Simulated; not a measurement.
# Ag2Ge2Ca, HSE06: a self-consistent calculation at fixed positions

Program: an electronic-structure code (development build), plane waves with its own PAW datasets. The cell matches entry 7209366 of the Crystallography Open Database, at 1.008 times its volume per atom.

## Input

Lengths are in Å, energies in eV and positions fractional. Keys for the starting density, mixing and convergence are left out.

```yaml
crystal:
  lattice:
    - [0.0, 4.341433, 0.0]
    - [4.341433, 0.0, 0.0]
    - [2.170717, 2.170717, -5.47943]
  atoms:
    - { symbol: Ag, position: [0.75, 0.25, 0.5] }
    - { symbol: Ag, position: [0.25, 0.75, 0.5] }
    - { symbol: Ge, position: [0.389, 0.389, 0.222] }
    - { symbol: Ge, position: [0.611, 0.611, 0.778] }
    - { symbol: Ca, position: [0.0, 0.0, 0.0] }
kpoints:
  mp_grid: { grid: [3, 3, 2], shift: [0, 0, 0] }
magnetization:
  spin_polarized: false
scf:
  occupations: { method: fermi_dirac }
hamiltonian:
  pseudopotentials: { kind: paw }
  xc: hse06
basis:
  ecutwfc: 420
```

## Result

The hybrid ran on the mesh above. Its free energy and density were then corrected to a 5×5×4 mesh, by adding the change that a PBE run showed between the two meshes.

- Free energy: -25598.4333 eV per cell, -5119.6867 eV per atom (its zero depends on the PAW datasets)
- Valence electrons: 76
- k-points at the start of the run: 8
- Spin: not polarised

Electrons near each atom are the smooth valence density's integral over a sphere (radii in Å: Ag 1.40, Ge 1.40, Ca 1.40). The spheres may overlap, only waves up to 11 Å⁻¹ are summed, and the values aren't ionic charges.

| Atom | Electrons |
|---|---|
| Ag 1 | 18.19 |
| Ag 2 | 18.19 |
| Ge 3 | 13.05 |
| Ge 4 | 13.05 |
| Ca 5 | 8.31 |

Long-wave Fourier components of the smooth valence density, as its integral over the cell times exp(-iG·r), in electrons:

| h k l | d, Å | Re | Im |
|---|---|---|---|
| 0 0 1 | 5.479 | -21.0 | 0.00 |
| 0 1 0 | 4.036 | -10.3 | 0.00 |
| 0 1 1 | 4.036 | -10.3 | 0.00 |
| 1 0 0 | 4.036 | -10.3 | 0.00 |
| 1 0 1 | 4.036 | -10.3 | 0.00 |
| 1 1 1 | 3.070 | -0.52 | 0.00 |
| 1 -1 0 | 3.070 | -0.55 | 0.00 |
| 0 1 2 | 2.795 | 14.4 | 0.00 |
| 0 1 -1 | 2.795 | 14.4 | 0.00 |
| 1 0 2 | 2.795 | 14.4 | 0.00 |
| 1 0 -1 | 2.795 | 14.4 | 0.00 |
| 0 0 2 | 2.740 | 11.5 | 0.00 |
| 1 1 2 | 2.678 | 31.3 | 0.00 |
| 1 1 0 | 2.678 | 31.3 | 0.00 |

This state isn't known to be the ground state.
